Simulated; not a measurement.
# Ce2As2, PBE +U: a self-consistent calculation at fixed positions

Program: an electronic-structure code (development build), plane waves with its own PAW datasets. The cell is a known structure type with other elements put in, at an estimated volume. It was generated, and needn't be a real material.

## Input

Lengths are in Å, energies in eV and positions fractional. Keys for the starting density, mixing and convergence are left out.

```yaml
crystal:
  lattice:
    - [6.00530912, 3.00265456, 3.00265456]
    - [3.00265456, 6.00530912, 3.00265456]
    - [3.00265456, 3.00265456, 6.00530912]
  symmetry: { detect: false, time_reversal: true }
  atoms:
    - { symbol: Ce, position: [0.0, 0.0, 0.0], spin: 1.0 }
    - { symbol: Ce, position: [0.5, 0.5, 0.5], spin: -1.0 }
    - { symbol: As, position: [0.25, 0.25, 0.25] }
    - { symbol: As, position: [0.75, 0.75, 0.75] }
kpoints:
  mp_grid: { grid: [5, 5, 5], shift: [0.0, 0.0, 0.0] }
magnetization:
  spin_polarized: true
scf:
  occupations: { method: fermi_dirac, width: 0.0279 }
hamiltonian:
  pseudopotentials: { kind: paw }
  xc: pbe
  hubbard:
    projectors: all-electron-ortho-atomic
    sites: [{ species: Ce, l: f, u_eff: 7.18 }]
basis:
  ecutwfc: 420
```

## Result

- Free energy: -22867.7588 eV per cell, -5716.9397 eV per atom (its zero depends on the PAW datasets)
- Energy extrapolated to zero smearing: -22867.7572 eV per cell
- Valence electrons: 54
- k-points at the start of the run: 63
- Spin: collinear
- Total spin moment of the cell: about 0.0 μB

Electrons near each atom are the smooth valence density's integral over a sphere (radii in Å: Ce 1.40, As 1.40). The spheres may overlap, only waves up to 11 Å⁻¹ are summed, and the values aren't ionic charges. The spin moments are the program's own, from other spheres that don't overlap.

| Atom | Electrons | Spin moment, μB |
|---|---|---|
| Ce 1 | 9.30 | 0.99 |
| Ce 2 | 9.30 | -0.99 |
| As 3 | 14.25 | 0.00 |
| As 4 | 14.25 | 0.00 |

Long-wave Fourier components of the smooth valence density, as its integral over the cell times exp(-iG·r), in electrons:

| h k l | d, Å | Re | Im |
|---|---|---|---|
| 0 1 1 | 3.467 | -10.8 | 0.00 |
| 1 0 1 | 3.467 | -10.8 | 0.00 |
| 1 1 0 | 3.467 | -10.8 | 0.00 |
| 2 2 2 | 3.467 | -10.8 | 0.00 |
| 1 1 2 | 3.003 | 29.4 | 0.00 |
| 1 2 1 | 3.003 | 29.4 | 0.00 |
| 2 1 1 | 3.003 | 29.4 | 0.00 |
| 0 1 -1 | 2.123 | 19.1 | 0.00 |
| 1 0 -1 | 2.123 | 19.1 | 0.00 |
| 1 -1 0 | 2.123 | 19.1 | 0.00 |
| 2 3 3 | 2.123 | 19.1 | 0.00 |
| 3 2 3 | 2.123 | 19.1 | 0.00 |
| 3 3 2 | 2.123 | 19.1 | 0.00 |
| 0 0 2 | 1.811 | -10.9 | 0.00 |

This state isn't known to be the ground state. An open f shell has many self-consistent states, and a run often ends in a higher one.
